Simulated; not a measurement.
# Ti2Ho2Si2, r2SCAN: a self-consistent calculation at fixed positions

Program: an electronic-structure code (development build), plane waves with its own PAW datasets. The cell is a known structure type with other elements put in, at an estimated volume. It was generated, and needn't be a real material.

## Input

Lengths are in Å, energies in eV and positions fractional. Keys for the starting density, mixing and convergence are left out.

```yaml
crystal:
  lattice:
    - [4.028934, 0.0, 0.0]
    - [0.0, 4.028934, 0.0]
    - [0.0, 0.0, 7.607775]
  atoms:
    - { symbol: Ti, position: [0.75, 0.25, 0.0] }
    - { symbol: Ti, position: [0.25, 0.75, 0.0] }
    - { symbol: Ho, position: [0.25, 0.25, 0.651] }
    - { symbol: Ho, position: [0.75, 0.75, 0.349] }
    - { symbol: Si, position: [0.25, 0.25, 0.244] }
    - { symbol: Si, position: [0.75, 0.75, 0.756] }
kpoints:
  mp_grid: { grid: [5, 5, 3], shift: [0.5, 0.5, 0.5] }
magnetization:
  spin_polarized: false
scf:
  occupations: { method: fermi_dirac }
  lower_state_search: standard
hamiltonian:
  pseudopotentials: { kind: paw }
  xc: r2scan
basis:
  ecutwfc: 500
```

## Result

- Free energy: -28946.5155 eV per cell, -4824.4192 eV per atom (its zero depends on the PAW datasets)
- Energy extrapolated to zero smearing: -28946.0815 eV per cell
- Valence electrons: 74
- k-points at the start of the run: 38 (the crystal's symmetry wasn't imposed)
- Spin: not polarised

Electrons near each atom are the smooth valence density's integral over a sphere (radii in Å: Ti 1.40, Ho 1.40, Si 1.40). The spheres may overlap, only waves up to 11 Å⁻¹ are summed, and the values aren't ionic charges.

| Atom | Electrons |
|---|---|
| Ti 1 | 10.86 |
| Ti 2 | 10.86 |
| Ho 3 | 18.93 |
| Ho 4 | 18.93 |
| Si 5 | 3.47 |
| Si 6 | 3.47 |

Long-wave Fourier components of the smooth valence density, as its integral over the cell times exp(-iG·r), in electrons:

| h k l | d, Å | Re | Im |
|---|---|---|---|
| 0 0 1 | 7.608 | -0.24 | 0.00 |
| 0 0 2 | 3.804 | 3.21 | 0.00 |
| 0 1 1 | 3.561 | 21.1 | 0.00 |
| 0 1 -1 | 3.561 | -21.1 | 0.00 |
| 1 0 1 | 3.561 | 21.1 | 0.00 |
| 1 0 -1 | 3.561 | -21.1 | 0.00 |
| 1 1 0 | 2.849 | -14.2 | 0.00 |
| 1 -1 0 | 2.849 | 14.2 | 0.00 |
| 0 1 2 | 2.766 | -24.2 | 0.00 |
| 0 1 -2 | 2.766 | 24.2 | 0.00 |
| 1 0 2 | 2.766 | -24.2 | 0.00 |
| 1 0 -2 | 2.766 | 24.2 | 0.00 |
| 1 1 1 | 2.668 | 27.5 | 0.00 |
| 1 1 -1 | 2.668 | 27.5 | 0.00 |

This state isn't known to be the ground state.
